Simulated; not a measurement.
# FeSc3C4, LDA +U with spin-orbit coupling: a self-consistent calculation at fixed positions

Program: an electronic-structure code (development build), plane waves with its own PAW datasets. The cell is strained, with displaced atoms. It was generated, and needn't be a real material.

## Input

Lengths are in Å, energies in eV and positions fractional. Keys for the starting density, mixing and convergence are left out.

```yaml
crystal:
  lattice:
    - [0.003598, 4.38987, 0.00061]
    - [3.364754, 0.002766, -0.01313]
    - [1.707747, 2.195476, -6.056125]
  atoms:
    - { symbol: Fe, position: [0.984074, 0.508427, 0.009866], spin: 4, spin_axis: [0.25625, 0.32944, -0.90874] }
    - { symbol: Sc, position: [0.483175, 0.995075, 0.999906] }
    - { symbol: Sc, position: [0.819893, 0.82812, 0.365423] }
    - { symbol: Sc, position: [0.176312, 0.180772, 0.621775] }
    - { symbol: C, position: [0.463058, 0.657673, 0.733203] }
    - { symbol: C, position: [0.798105, 0.611193, 0.735444] }
    - { symbol: C, position: [0.529299, 0.351006, 0.243949] }
    - { symbol: C, position: [0.198507, 0.400112, 0.261126] }
kpoints:
  mp_grid: { grid: [4, 6, 3], shift: [0.0, 0.0, 0.0] }
magnetization:
  noncollinear: true
  spin_orbit: true
scf:
  occupations: { method: fermi_dirac }
hamiltonian:
  pseudopotentials: { kind: paw_fr }
  xc: lda
  hubbard:
    projectors: all-electron-ortho-atomic
    sites: [{ species: Fe, l: d, u_eff: 1.91 }]
basis:
  ecutwfc: 420
```

## Result

- Free energy: -11661.4136 eV per cell, -1457.6767 eV per atom (its zero depends on the PAW datasets)
- Energy extrapolated to zero smearing: -11661.3544 eV per cell
- Valence electrons: 65
- k-points at the start of the run: 72
- Spin: spinor wavefunctions
- Total spin moment of the cell: about (0.2, 0.0, -1.0) μB

Electrons near each atom are the smooth valence density's integral over a sphere (radii in Å: Fe 1.40, Sc 1.40, C 1.06). The spheres may overlap, only waves up to 11 Å⁻¹ are summed, and the values aren't ionic charges. The spin moments are the program's own, under a smooth weight round each atom that overlaps its neighbours', so an atom can show some of a neighbour's spin and they needn't add up to the total.

| Atom | Electrons | Spin moment (x, y, z), μB |
|---|---|---|
| Fe 1 | 16.15 | 0.26, 0.01, -1.14 |
| Sc 2 | 10.00 | -0.01, 0.00, 0.05 |
| Sc 3 | 9.98 | -0.01, 0.00, 0.03 |
| Sc 4 | 9.96 | 0.00, 0.00, 0.02 |
| C 5 | 4.00 | 0.00, 0.00, 0.00 |
| C 6 | 4.02 | 0.00, 0.00, 0.00 |
| C 7 | 4.13 | 0.01, 0.00, -0.02 |
| C 8 | 4.16 | 0.00, 0.00, -0.01 |

Eigenvalues of the Hubbard occupation matrices (spin and orbital together):

- Fe 1 3d: 0.36 0.37 0.57 0.62 0.64 0.80 0.84 0.86 0.87 0.91

Long-wave Fourier components of the smooth valence density, as its integral over the cell times exp(-iG·r), in electrons:

| h k l | d, Å | Re | Im |
|---|---|---|---|
| 0 0 1 | 6.050 | 10.2 | -1.44 |
| 1 0 0 | 4.127 | 8.29 | 0.45 |
| 1 0 1 | 4.126 | 6.51 | -0.04 |
| 0 1 1 | 3.248 | -7.42 | 1.55 |
| 0 1 0 | 3.235 | -5.98 | 0.90 |
| 0 0 2 | 3.025 | 8.03 | -2.27 |
| 1 0 -1 | 2.970 | -3.62 | 1.59 |
| 1 0 2 | 2.970 | -2.76 | -1.29 |
| 1 1 1 | 2.673 | 0.46 | -0.20 |
| 1 -1 0 | 2.668 | -1.88 | -1.44 |
| 0 1 2 | 2.594 | -8.78 | 1.76 |
| 0 1 -1 | 2.574 | -9.32 | 0.32 |
| 1 1 2 | 2.450 | -23.4 | -0.92 |
| 1 -1 -1 | 2.447 | -22.5 | -2.70 |

This state isn't known to be the ground state.
